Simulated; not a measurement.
# Se2F2, a composed functional: a self-consistent calculation at fixed positions

Program: an electronic-structure code (development build), plane waves with its own PAW datasets. The cell is a known structure type with other elements put in, at an estimated volume. It was generated, and needn't be a real material.

## Input

Lengths are in Å, energies in eV and positions fractional. Keys for the starting density, mixing and convergence are left out.

```yaml
crystal:
  lattice:
    - [3.827135, 0.0, 0.0]
    - [-1.913567, 3.314399, 0.0]
    - [0.0, 0.0, 6.1922]
  atoms:
    - { symbol: Se, position: [0.0, 0.0, 0.0] }
    - { symbol: Se, position: [0.0, 0.0, 0.5] }
    - { symbol: F, position: [0.33333, 0.66667, 0.25] }
    - { symbol: F, position: [0.66666, 0.33333, 0.75] }
kpoints:
  mp_grid: { grid: [3, 3, 2], shift: [0, 0, 0] }
magnetization:
  spin_polarized: false
scf:
  occupations: { method: fermi_dirac, width: 0.0313 }
hamiltonian:
  pseudopotentials: { kind: paw }
  xc: { exchange: pbesol, correlation: pbesol, exx: { coeff: 0.297 } }
basis:
  ecutwfc: 420
```

## Result

The hybrid ran on the mesh above. Its free energy and density were then corrected to a 5×5×3 mesh, by adding the change that a PBEsol run showed between the two meshes.

- Free energy: -12478.9867 eV per cell, -3119.7467 eV per atom (its zero depends on the PAW datasets)
- Valence electrons: 46
- k-points at the start of the run: 6
- Spin: not polarised

Electrons near each atom are the smooth valence density's integral over a sphere (radii in Å: Se 1.40, F 0.96). The spheres may overlap, only waves up to 11 Å⁻¹ are summed, and the values aren't ionic charges.

| Atom | Electrons |
|---|---|
| Se 1 | 14.22 |
| Se 2 | 14.22 |
| F 3 | 6.60 |
| F 4 | 6.60 |

Long-wave Fourier components of the smooth valence density, as its integral over the cell times exp(-iG·r), in electrons:

| h k l | d, Å | Re | Im |
|---|---|---|---|
| 0 1 0 | 3.314 | 17.0 | 0.00 |
| 1 0 0 | 3.314 | 17.0 | 0.00 |
| 1 -1 0 | 3.314 | 17.0 | 0.00 |
| 0 0 2 | 3.096 | 10.1 | 0.00 |
| 1 0 1 | 2.922 | -9.35 | 0.00 |
| 1 0 -1 | 2.922 | 9.35 | 0.00 |
| 1 -1 1 | 2.922 | 9.35 | 0.00 |
| 1 -1 -1 | 2.922 | -9.35 | 0.00 |
| 0 1 1 | 2.922 | 9.35 | 0.00 |
| 0 1 -1 | 2.922 | -9.35 | 0.00 |
| 0 1 2 | 2.263 | 21.6 | 0.00 |
| 0 1 -2 | 2.263 | 21.6 | 0.00 |
| 1 0 2 | 2.263 | 21.6 | 0.00 |
| 1 0 -2 | 2.263 | 21.6 | 0.00 |

This state isn't known to be the ground state.
